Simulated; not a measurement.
# LaP, a composed functional: a self-consistent calculation at fixed positions

Program: an electronic-structure code (development build), plane waves with its own PAW datasets. The cell is a known structure type with other elements put in, at an estimated volume. It was generated, and needn't be a real material.

## Input

Lengths are in Å, energies in eV and positions fractional. Keys for the starting density, mixing and convergence are left out.

```yaml
crystal:
  lattice:
    - [0.0, 2.968509, 2.968509]
    - [2.968509, 0.0, 2.968509]
    - [2.968509, 2.968509, 0.0]
  atoms:
    - { symbol: La, position: [0.0, 0.0, 0.0] }
    - { symbol: P, position: [0.5, 0.5, 0.5] }
kpoints:
  mp_grid: { grid: [3, 3, 3], shift: [0, 0, 0] }
magnetization:
  spin_polarized: false
scf:
  occupations: { method: fermi_dirac }
hamiltonian:
  pseudopotentials: { kind: paw }
  xc: { preset: r2scan0, exx: 0.114 }
basis:
  ecutwfc: 500
```

## Result

The hybrid ran on the mesh above. Its free energy and density were then corrected to a 5×5×5 mesh, by adding the change that an r2SCAN run showed between the two meshes.

- Free energy: -7027.3084 eV per cell, -3513.6542 eV per atom (its zero depends on the PAW datasets)
- Valence electrons: 16
- k-points at the start of the run: 4
- Spin: not polarised

Electrons near each atom are the smooth valence density's integral over a sphere (radii in Å: La 1.40, P 1.39). The spheres may overlap, only waves up to 11 Å⁻¹ are summed, and the values aren't ionic charges.

| Atom | Electrons |
|---|---|
| La 1 | 8.17 |
| P 2 | 4.66 |

Long-wave Fourier components of the smooth valence density, as its integral over the cell times exp(-iG·r), in electrons:

| h k l | d, Å | Re | Im |
|---|---|---|---|
| 0 1 0 | 3.428 | 2.44 | 0.00 |
| 1 0 0 | 3.428 | 2.44 | 0.00 |
| 0 0 1 | 3.428 | 2.44 | 0.00 |
| 1 1 1 | 3.428 | 2.44 | 0.00 |
| 0 1 1 | 2.969 | 5.75 | 0.00 |
| 1 0 1 | 2.969 | 5.75 | 0.00 |
| 1 1 0 | 2.969 | 5.75 | 0.00 |
| 0 1 -1 | 2.099 | 2.08 | 0.00 |
| 1 0 -1 | 2.099 | 2.08 | 0.00 |
| 1 1 2 | 2.099 | 2.08 | 0.00 |
| 1 2 1 | 2.099 | 2.08 | 0.00 |
| 1 -1 0 | 2.099 | 2.08 | 0.00 |
| 2 1 1 | 2.099 | 2.08 | 0.00 |
| 0 1 2 | 1.790 | 0.89 | 0.00 |

This state isn't known to be the ground state.
